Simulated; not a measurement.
# Sr2Au2Eu2, a composed functional: a self-consistent calculation at fixed positions

Program: an electronic-structure code (development build), plane waves with its own PAW datasets. The cell is a known structure type with other elements put in, then strained and with its atoms displaced. It was generated, and needn't be a real material.

## Input

Lengths are in Å, energies in eV and positions fractional. Keys for the starting density, mixing and convergence are left out.

```yaml
crystal:
  lattice:
    - [2.380943, 3.98519, -0.136264]
    - [-2.414987, 4.004845, -0.056747]
    - [-0.144525, -0.202535, 8.582246]
  atoms:
    - { symbol: Sr, position: [0.340702, 0.32475, 0.252786] }
    - { symbol: Sr, position: [0.664721, 0.670746, 0.753843] }
    - { symbol: Au, position: [0.327595, 0.334428, 0.754609] }
    - { symbol: Au, position: [0.671142, 0.657871, 0.252301] }
    - { symbol: Eu, position: [0.995423, 0.998176, 0.999943] }
    - { symbol: Eu, position: [0.01402, 0.988573, 0.501908] }
kpoints:
  mp_grid: { grid: [5, 4, 2], shift: [0.5, 0.0, 0.5] }
magnetization:
  spin_polarized: false
scf:
  occupations: { method: fermi_dirac }
  lower_state_search: "off"
hamiltonian:
  pseudopotentials: { kind: paw }
  xc: { exchange: rpw86, correlation: pbe }
basis:
  ecutwfc: 420
```

## Result

- Free energy: -51266.6045 eV per cell, -8544.4341 eV per atom (its zero depends on the PAW datasets)
- Energy extrapolated to zero smearing: -51266.1062 eV per cell
- Valence electrons: 92
- k-points at the start of the run: 20
- Spin: not polarised

Electrons near each atom are the smooth valence density's integral over a sphere (radii in Å: Sr 1.40, Au 1.40, Eu 1.40). The spheres may overlap, only waves up to 11 Å⁻¹ are summed, and the values aren't ionic charges.

| Atom | Electrons |
|---|---|
| Sr 1 | 8.36 |
| Sr 2 | 8.37 |
| Au 3 | 17.99 |
| Au 4 | 17.98 |
| Eu 5 | 14.75 |
| Eu 6 | 14.75 |

Long-wave Fourier components of the smooth valence density, as its integral over the cell times exp(-iG·r), in electrons:

| h k l | d, Å | Re | Im |
|---|---|---|---|
| 0 0 1 | 8.571 | 0.32 | 0.19 |
| 0 0 2 | 4.286 | -17.9 | 1.54 |
| 0 1 0 | 4.127 | 2.87 | 0.55 |
| 1 0 0 | 4.093 | 3.67 | -0.66 |
| 1 1 0 | 3.991 | 3.04 | -0.11 |
| 1 0 -1 | 3.772 | -14.6 | 0.60 |
| 0 1 1 | 3.725 | 13.1 | -0.42 |
| 0 1 -1 | 3.712 | -13.3 | -1.55 |
| 1 1 -1 | 3.687 | 13.7 | 1.50 |
| 1 0 1 | 3.619 | 14.3 | 1.38 |
| 1 1 1 | 3.554 | -13.8 | 0.39 |
| 1 0 -2 | 3.042 | 35.2 | 0.28 |
| 1 1 -2 | 2.993 | 35.7 | 1.49 |
| 0 1 2 | 2.979 | 35.7 | 0.22 |

This state isn't known to be the ground state.
